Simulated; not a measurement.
# Fe2BaB2, a composed functional: a self-consistent calculation at fixed positions

Program: an electronic-structure code (development build), plane waves with its own PAW datasets. The cell is a known structure type with other elements put in, then strained and with its atoms displaced. It was generated, and needn't be a real material.

## Input

Lengths are in Å, energies in eV and positions fractional. Keys for the starting density, mixing and convergence are left out.

```yaml
crystal:
  lattice:
    - [3.390871, -0.060074, -0.009725]
    - [1.808514, -6.376563, 0.065894]
    - [0.009508, 0.036749, -3.30458]
  atoms:
    - { symbol: Fe, position: [0.13622, 0.712957, 0.998689] }
    - { symbol: Fe, position: [0.854993, 0.298489, 0.000593] }
    - { symbol: Ba, position: [0.51561, 0.99439, 0.496124] }
    - { symbol: B, position: [0.677323, 0.604726, 0.519483] }
    - { symbol: B, position: [0.290509, 0.413855, 0.496406] }
kpoints:
  mp_grid: { grid: [6, 3, 5], shift: [0.0, 0.5, 0.5] }
magnetization:
  spin_polarized: false
scf:
  occupations: { method: cold, width: 0.0372 }
  lower_state_search: "off"
hamiltonian:
  pseudopotentials: { kind: paw }
  xc: { exchange: rpw86, correlation: pbe }
basis:
  ecutwfc: 420
```

## Result

- Free energy: -15327.8593 eV per cell, -3065.5719 eV per atom (its zero depends on the PAW datasets)
- Energy extrapolated to zero smearing: -15327.8592 eV per cell
- Valence electrons: 48
- k-points at the start of the run: 46
- Spin: not polarised

Electrons near each atom are the smooth valence density's integral over a sphere (radii in Å: Fe 1.40, Ba 1.40, B 1.15). The spheres may overlap, only waves up to 11 Å⁻¹ are summed, and the values aren't ionic charges.

| Atom | Electrons |
|---|---|
| Fe 1 | 15.55 |
| Fe 2 | 15.45 |
| Ba 3 | 7.73 |
| B 4 | 2.58 |
| B 5 | 2.52 |

Long-wave Fourier components of the smooth valence density, as its integral over the cell times exp(-iG·r), in electrons:

| h k l | d, Å | Re | Im |
|---|---|---|---|
| 0 1 0 | 6.342 | -4.30 | 0.79 |
| 0 0 1 | 3.304 | 17.1 | 0.12 |
| 1 1 0 | 3.304 | 9.11 | 0.10 |
| 1 0 0 | 3.246 | 10.2 | 0.69 |
| 0 2 0 | 3.171 | -15.5 | 1.59 |
| 0 1 -1 | 2.958 | -6.96 | 0.18 |
| 0 1 1 | 2.904 | -7.37 | -0.19 |
| 1 2 0 | 2.692 | -21.1 | 0.97 |
| 1 -1 0 | 2.600 | -19.8 | -0.61 |
| 1 1 1 | 2.337 | 13.4 | -0.13 |
| 1 1 -1 | 2.336 | 13.3 | -0.25 |
| 1 0 1 | 2.329 | 14.6 | 0.25 |
| 0 2 -1 | 2.314 | -18.8 | 1.20 |
| 1 0 -1 | 2.302 | 14.4 | 0.17 |

This state isn't known to be the ground state.
